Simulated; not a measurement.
# Se4HgIn2, r2SCAN: a self-consistent calculation at fixed positions

Program: an electronic-structure code (development build), plane waves with its own PAW datasets. The cell is disordered. It was generated, and needn't be a real material.

## Input

Lengths are in Å, energies in eV and positions fractional. Keys for the starting density, mixing and convergence are left out.

```yaml
crystal:
  lattice:
    - [5.284711, -0.026199, -0.277745]
    - [-0.139151, 5.844501, 0.116611]
    - [-0.440958, -0.491757, 6.503762]
  atoms:
    - { symbol: Se, position: [0.216798, 0.168967, 0.354542] }
    - { symbol: Se, position: [0.237315, 0.674376, 0.450994] }
    - { symbol: Se, position: [0.670131, 0.830691, 0.233607] }
    - { symbol: Se, position: [0.264602, 0.557434, 0.964764] }
    - { symbol: Hg, position: [0.738369, 0.420112, 0.51264] }
    - { symbol: In, position: [0.765274, 0.291701, 0.029241] }
    - { symbol: In, position: [0.22514, 0.045293, 0.813299] }
kpoints:
  mp_grid: { grid: [4, 3, 3], shift: [0.5, 0.0, 0.5] }
magnetization:
  spin_polarized: false
scf:
  occupations: { method: methfessel_paxton, width: 0.0406 }
  lower_state_search: "off"
hamiltonian:
  pseudopotentials: { kind: paw }
  xc: r2scan
basis:
  ecutwfc: 500
```

## Result

- Free energy: -46961.9203 eV per cell, -6708.8458 eV per atom (its zero depends on the PAW datasets)
- Energy extrapolated to zero smearing: -46961.9199 eV per cell
- Valence electrons: 110
- k-points at the start of the run: 18
- Spin: not polarised

Electrons near each atom are the smooth valence density's integral over a sphere (radii in Å: Se 1.40, Hg 1.40, In 1.40). The spheres may overlap, only waves up to 11 Å⁻¹ are summed, and the values aren't ionic charges.

| Atom | Electrons |
|---|---|
| Se 1 | 14.74 |
| Se 2 | 14.67 |
| Se 3 | 14.67 |
| Se 4 | 14.76 |
| Hg 5 | 18.49 |
| In 6 | 11.23 |
| In 7 | 11.26 |

Long-wave Fourier components of the smooth valence density, as the integral over the cell of the density times exp(-iG·r), in electrons:

| h k l | d, Å | Re | Im |
|---|---|---|---|
| 0 0 1 | 6.480 | -9.42 | -17.5 |
| 0 1 0 | 5.835 | -13.6 | -4.26 |
| 1 0 0 | 5.251 | -2.55 | -12.1 |
| 0 1 -1 | 4.466 | -0.81 | 3.31 |
| 1 0 -1 | 4.345 | -11.3 | -5.88 |
| 0 1 1 | 4.217 | 11.4 | -5.39 |
| 1 -1 0 | 3.976 | -7.58 | 0.41 |
| 1 0 1 | 3.858 | 7.14 | 3.19 |
| 1 1 0 | 3.834 | 9.47 | -14.8 |
| 1 1 -1 | 3.499 | -2.15 | -0.37 |
| 1 -1 -1 | 3.471 | -13.7 | 26.5 |
| 1 -1 1 | 3.312 | 13.5 | 9.70 |
| 0 0 2 | 3.240 | 20.6 | 20.8 |
| 1 1 1 | 3.131 | 0.87 | 28.2 |

This state isn't known to be the ground state.
